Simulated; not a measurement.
# TaN, PBE: a self-consistent calculation at fixed positions

Program: an electronic-structure code (development build), plane waves with its own PAW datasets. The cell is a known structure type with other elements put in, at an estimated volume. It was generated, and needn't be a real material.

## Input

Lengths are in Å, energies in eV and positions fractional. Keys for the starting density, mixing and convergence are left out.

```yaml
crystal:
  lattice:
    - [0.0, 2.277237, 2.277237]
    - [2.277237, 0.0, 2.277237]
    - [2.277237, 2.277237, 0.0]
  atoms:
    - { symbol: Ta, position: [0.0, 0.0, 0.0] }
    - { symbol: "N", position: [0.5, 0.5, 0.5] }
kpoints:
  mp_grid: { grid: [7, 7, 7], shift: [0.0, 0.0, 0.0] }
magnetization:
  spin_polarized: false
scf:
  occupations: { method: fermi_dirac, width: 0.0675 }
  lower_state_search: "off"
hamiltonian:
  pseudopotentials: { kind: paw }
  xc: pbe
basis:
  ecutwfc: 420
```

## Result

- Free energy: -10317.7721 eV per cell, -5158.8860 eV per atom (its zero depends on the PAW datasets)
- Energy extrapolated to zero smearing: -10317.7641 eV per cell
- Valence electrons: 18
- k-points at the start of the run: 20
- Spin: not polarised

Electrons near each atom are the smooth valence density's integral over a sphere (radii in Å: Ta 1.40, N 1.02). The spheres may overlap, only waves up to 11 Å⁻¹ are summed, and the values aren't ionic charges.

| Atom | Electrons |
|---|---|
| Ta 1 | 11.29 |
| N 2 | 4.97 |

Long-wave Fourier components of the smooth valence density, as its integral over the cell times exp(-iG·r), in electrons:

| h k l | d, Å | Re | Im |
|---|---|---|---|
| 0 0 1 | 2.630 | 2.50 | 0.00 |
| 0 1 0 | 2.630 | 2.50 | 0.00 |
| 1 0 0 | 2.630 | 2.50 | 0.00 |
| 1 1 1 | 2.630 | 2.50 | 0.00 |
| 0 1 1 | 2.277 | 6.92 | 0.00 |
| 1 0 1 | 2.277 | 6.92 | 0.00 |
| 1 1 0 | 2.277 | 6.92 | 0.00 |
| 0 1 -1 | 1.610 | 3.27 | 0.00 |
| 1 0 -1 | 1.610 | 3.27 | 0.00 |
| 1 1 2 | 1.610 | 3.27 | 0.00 |
| 1 2 1 | 1.610 | 3.27 | 0.00 |
| 1 -1 0 | 1.610 | 3.27 | 0.00 |
| 2 1 1 | 1.610 | 3.27 | 0.00 |
| 0 1 2 | 1.373 | 0.33 | 0.00 |

This state isn't known to be the ground state.
